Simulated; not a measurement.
# Be4NiCu3, r2SCAN: a self-consistent calculation at fixed positions

Program: an electronic-structure code (development build), plane waves with its own PAW datasets. The cell is a crystal's, with a point defect. It was generated, and needn't be a real material.

## Input

Lengths are in Å, energies in eV and positions fractional. Keys for the starting density, mixing and convergence are left out.

```yaml
crystal:
  lattice:
    - [2.718969, 2.694847, -2.721496]
    - [-2.700719, 2.637662, 2.682561]
    - [2.778411, -0.010342, 2.770596]
  atoms:
    - { symbol: Be, position: [0.966681, 0.00167, 0.008338] }
    - { symbol: Be, position: [0.466124, 0.516179, 0.990355] }
    - { symbol: Be, position: [0.748877, 0.196563, 0.441524] }
    - { symbol: Be, position: [0.255554, 0.739711, 0.511093] }
    - { symbol: Ni, position: [0.280229, 0.227054, 0.521442] }
    - { symbol: Cu, position: [0.799065, 0.754752, 0.550126] }
    - { symbol: Cu, position: [0.45066, 0.98867, 0.934439] }
    - { symbol: Cu, position: [0.002579, 0.532126, 0.95477] }
kpoints:
  mp_grid: { grid: [4, 4, 5], shift: [0.5, 0.5, 0.0] }
magnetization:
  spin_polarized: false
scf:
  occupations: { method: fermi_dirac, width: 0.0136 }
  lower_state_search: "off"
hamiltonian:
  pseudopotentials: { kind: paw }
  xc: r2scan
basis:
  ecutwfc: 500
```

## Result

- Free energy: -26112.1188 eV per cell, -3264.0148 eV per atom (its zero depends on the PAW datasets)
- Energy extrapolated to zero smearing: -26112.1176 eV per cell
- Valence electrons: 83
- k-points at the start of the run: 40
- Spin: not polarised

Electrons near each atom are the smooth valence density's integral over a sphere (radii in Å: Be 1.31, Ni 1.38, Cu 1.40). The spheres may overlap, only waves up to 11 Å⁻¹ are summed, and the values aren't ionic charges.

| Atom | Electrons |
|---|---|
| Be 1 | 2.25 |
| Be 2 | 2.12 |
| Be 3 | 2.09 |
| Be 4 | 2.43 |
| Ni 5 | 17.96 |
| Cu 6 | 19.06 |
| Cu 7 | 19.12 |
| Cu 8 | 19.00 |

Long-wave Fourier components of the smooth valence density, as its integral over the cell times exp(-iG·r), in electrons:

| h k l | d, Å | Re | Im |
|---|---|---|---|
| 1 0 0 | 4.406 | 2.83 | -4.95 |
| 0 1 0 | 4.344 | 3.38 | 5.78 |
| 0 0 1 | 3.924 | -0.08 | 17.8 |
| 1 -1 0 | 3.826 | -1.66 | -15.2 |
| 1 0 -1 | 2.934 | 0.03 | -3.63 |
| 1 0 1 | 2.926 | -0.70 | -4.66 |
| 0 1 -1 | 2.921 | 1.29 | 1.20 |
| 0 1 1 | 2.903 | -6.99 | 5.28 |
| 1 -1 1 | 2.743 | -44.9 | -0.87 |
| 1 -1 -1 | 2.736 | -52.6 | 5.81 |
| 1 1 0 | 2.666 | -50.4 | 3.35 |
| 2 -1 0 | 2.315 | -0.55 | 4.88 |
| 1 -2 0 | 2.288 | 1.45 | 0.85 |
| 1 1 -1 | 2.211 | 0.57 | 7.00 |

This state isn't known to be the ground state.
